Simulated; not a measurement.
# Cu2W2O8, PBE +U: a self-consistent calculation at fixed positions

Program: an electronic-structure code (development build), plane waves with its own PAW datasets. The cell matches entry 1008036 of the Crystallography Open Database, at 0.998 times its volume per atom.

## Input

Lengths are in Å, energies in eV and positions fractional. Keys for the starting density, mixing and convergence are left out.

```yaml
crystal:
  lattice:
    - [4.69330778, 0.0, 0.0]
    - [0.73105834, 5.77880259, 0.0]
    - [-0.20734339, -0.11341528, 4.86465488]
  atoms:
    - { symbol: Cu, position: [0.4962, 0.6621, 0.2362] }
    - { symbol: Cu, position: [0.5038, 0.3379, 0.7638] }
    - { symbol: W, position: [0.0166, 0.1745, 0.267] }
    - { symbol: W, position: [0.9834, 0.8255, 0.733] }
    - { symbol: O, position: [0.2481, 0.3556, 0.4171] }
    - { symbol: O, position: [0.7519, 0.6444, 0.5829] }
    - { symbol: O, position: [0.2243, 0.8769, 0.4324] }
    - { symbol: O, position: [0.7757, 0.1231, 0.5676] }
    - { symbol: O, position: [0.7293, 0.3859, 0.0956] }
    - { symbol: O, position: [0.2707, 0.6141, 0.9044] }
    - { symbol: O, position: [0.7845, 0.9036, 0.0512] }
    - { symbol: O, position: [0.2155, 0.0964, 0.9488] }
kpoints:
  mp_grid: { grid: [4, 3, 4], shift: [0.5, 0.0, 0.0] }
magnetization:
  spin_polarized: true
scf:
  occupations: { method: fermi_dirac }
hamiltonian:
  pseudopotentials: { kind: paw }
  xc: pbe
  hubbard:
    projectors: all-electron-ortho-atomic
    sites: [{ species: Cu, l: d, u_eff: 6.81 }]
basis:
  ecutwfc: 420
```

## Result

- Free energy: -38556.1296 eV per cell, -3213.0108 eV per atom (its zero depends on the PAW datasets)
- Energy extrapolated to zero smearing: -38556.1295 eV per cell
- Valence electrons: 114
- k-points at the start of the run: 24 (the crystal's symmetry wasn't imposed)
- Spin: collinear
- Total spin moment of the cell: about 0.0 μB

Electrons near each atom are the smooth valence density's integral over a sphere (radii in Å: Cu 1.40, W 1.40, O 0.95). The spheres may overlap, only waves up to 11 Å⁻¹ are summed, and the values aren't ionic charges. The spin moments are the program's own, from other spheres that don't overlap.

| Atom | Electrons | Spin moment, μB |
|---|---|---|
| Cu 1 | 18.90 | 0.71 |
| Cu 2 | 18.90 | -0.71 |
| W 3 | 13.63 | 0.00 |
| W 4 | 13.63 | 0.00 |
| O 5 | 5.82 | -0.03 |
| O 6 | 5.82 | 0.03 |
| O 7 | 5.81 | 0.03 |
| O 8 | 5.81 | -0.03 |
| O 9 | 5.77 | -0.01 |
| O 10 | 5.77 | 0.01 |
| O 11 | 5.74 | 0.00 |
| O 12 | 5.74 | 0.00 |

Long-wave Fourier components of the smooth valence density, as its integral over the cell times exp(-iG·r), in electrons:

| h k l | d, Å | Re | Im |
|---|---|---|---|
| 0 1 0 | 5.777 | -6.02 | 0.00 |
| 0 0 1 | 4.865 | 0.77 | 0.00 |
| 1 0 0 | 4.653 | -10.4 | 0.00 |
| 1 1 0 | 3.866 | 27.4 | 0.00 |
| 0 1 -1 | 3.765 | -9.99 | 0.00 |
| 0 1 1 | 3.679 | 6.36 | 0.00 |
| 1 0 -1 | 3.430 | -2.15 | 0.00 |
| 1 -1 0 | 3.422 | 27.8 | 0.00 |
| 1 0 1 | 3.298 | -7.48 | 0.00 |
| 1 1 -1 | 3.101 | 40.9 | 0.00 |
| 1 1 1 | 2.958 | -34.4 | 0.00 |
| 0 2 0 | 2.889 | -18.4 | 0.00 |
| 1 -1 -1 | 2.819 | -31.5 | 0.00 |
| 1 -1 1 | 2.779 | 33.5 | 0.00 |

This state isn't known to be the ground state.
